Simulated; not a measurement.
# Os8Be8Ho4, PBE: a self-consistent calculation at fixed positions

Program: an electronic-structure code (development build), plane waves with its own PAW datasets. The cell is a slab in vacuum. It was generated, and needn't be a real material.

## Input

Lengths are in Å, energies in eV and positions fractional. Keys for the starting density, mixing and convergence are left out.

```yaml
crystal:
  lattice:
    - [3.863852, 0.0, 0.0]
    - [1.781468, 4.79829, 0.0]
    - [0.0, 0.0, 22.508351]
  atoms:
    - { symbol: Os, position: [0.302417, 0.479192, 0.0226] }
    - { symbol: Os, position: [0.423055, 0.161044, 0.180924] }
    - { symbol: Os, position: [0.563361, 0.881122, 0.344324] }
    - { symbol: Os, position: [0.656482, 0.598088, 0.50605] }
    - { symbol: Os, position: [0.847028, 0.346277, 0.100353] }
    - { symbol: Os, position: [0.989527, 0.009051, 0.269967] }
    - { symbol: Os, position: [0.139606, 0.690315, 0.434256] }
    - { symbol: Os, position: [0.267032, 0.407678, 0.590689] }
    - { symbol: Be, position: [0.412383, 0.115537, 0.081574] }
    - { symbol: Be, position: [0.518434, 0.813196, 0.241412] }
    - { symbol: Be, position: [0.730689, 0.461923, 0.401813] }
    - { symbol: Be, position: [0.893273, 0.180318, 0.579207] }
    - { symbol: Be, position: [0.668238, 0.627688, 0.040044] }
    - { symbol: Be, position: [0.79791, 0.38141, 0.201792] }
    - { symbol: Be, position: [0.963722, 0.06923, 0.374719] }
    - { symbol: Be, position: [0.080024, 0.768069, 0.536589] }
    - { symbol: Ho, position: [0.130971, 0.744016, 0.145853] }
    - { symbol: Ho, position: [0.269803, 0.434214, 0.300251] }
    - { symbol: Ho, position: [0.46093, 0.15832, 0.465797] }
    - { symbol: Ho, position: [0.556811, 0.817366, 0.634219] }
kpoints:
  mp_grid: { grid: [5, 4, 1], shift: [0.0, 0.5, 0.0] }
magnetization:
  spin_polarized: false
scf:
  occupations: { method: fermi_dirac }
  lower_state_search: "off"
hamiltonian:
  pseudopotentials: { kind: paw }
  xc: pbe
basis:
  ecutwfc: 420
```

## Result

- Free energy: -137077.6405 eV per cell, -6853.8820 eV per atom (its zero depends on the PAW datasets)
- Energy extrapolated to zero smearing: -137076.2801 eV per cell
- Valence electrons: 228
- k-points at the start of the run: 10
- Spin: not polarised

Electrons near each atom are the smooth valence density's integral over a sphere (radii in Å: Os 1.40, Be 1.31, Ho 1.40). The spheres may overlap, only waves up to 11 Å⁻¹ are summed, and the values aren't ionic charges.

| Atom | Electrons |
|---|---|
| Os 1 | 15.00 |
| Os 2 | 15.18 |
| Os 3 | 15.11 |
| Os 4 | 15.18 |
| Os 5 | 15.26 |
| Os 6 | 15.20 |
| Os 7 | 15.18 |
| Os 8 | 15.00 |
| Be 9 | 2.68 |
| Be 10 | 3.02 |
| Be 11 | 2.52 |
| Be 12 | 2.32 |
| Be 13 | 3.76 |
| Be 14 | 2.71 |
| Be 15 | 2.84 |
| Be 16 | 3.00 |
| Ho 17 | 19.17 |
| Ho 18 | 19.17 |
| Ho 19 | 19.25 |
| Ho 20 | 19.01 |

Long-wave Fourier components of the smooth valence density, as its integral over the cell times exp(-iG·r), in electrons:

| h k l | d, Å | Re | Im |
|---|---|---|---|
| 0 0 1 | 22.508 | -49.6 | -83.6 |
| 0 0 2 | 11.254 | 18.0 | -38.1 |
| 0 0 3 | 7.503 | -4.88 | 0.20 |
| 0 0 4 | 5.627 | -12.6 | -9.42 |
| 0 1 0 | 4.798 | -16.5 | 8.20 |
| 0 1 1 | 4.693 | -17.7 | -20.1 |
| 0 1 -1 | 4.693 | 0.53 | -9.21 |
| 0 0 5 | 4.502 | -12.0 | -17.1 |
| 0 1 2 | 4.414 | -28.5 | 10.1 |
| 0 1 -2 | 4.414 | -31.6 | -12.9 |
| 0 1 3 | 4.042 | -1.87 | 15.7 |
| 0 1 -3 | 4.042 | -8.10 | 4.00 |
| 0 0 6 | 3.751 | 23.6 | 53.3 |
| 0 1 4 | 3.651 | -20.7 | 4.54 |

This state isn't known to be the ground state.
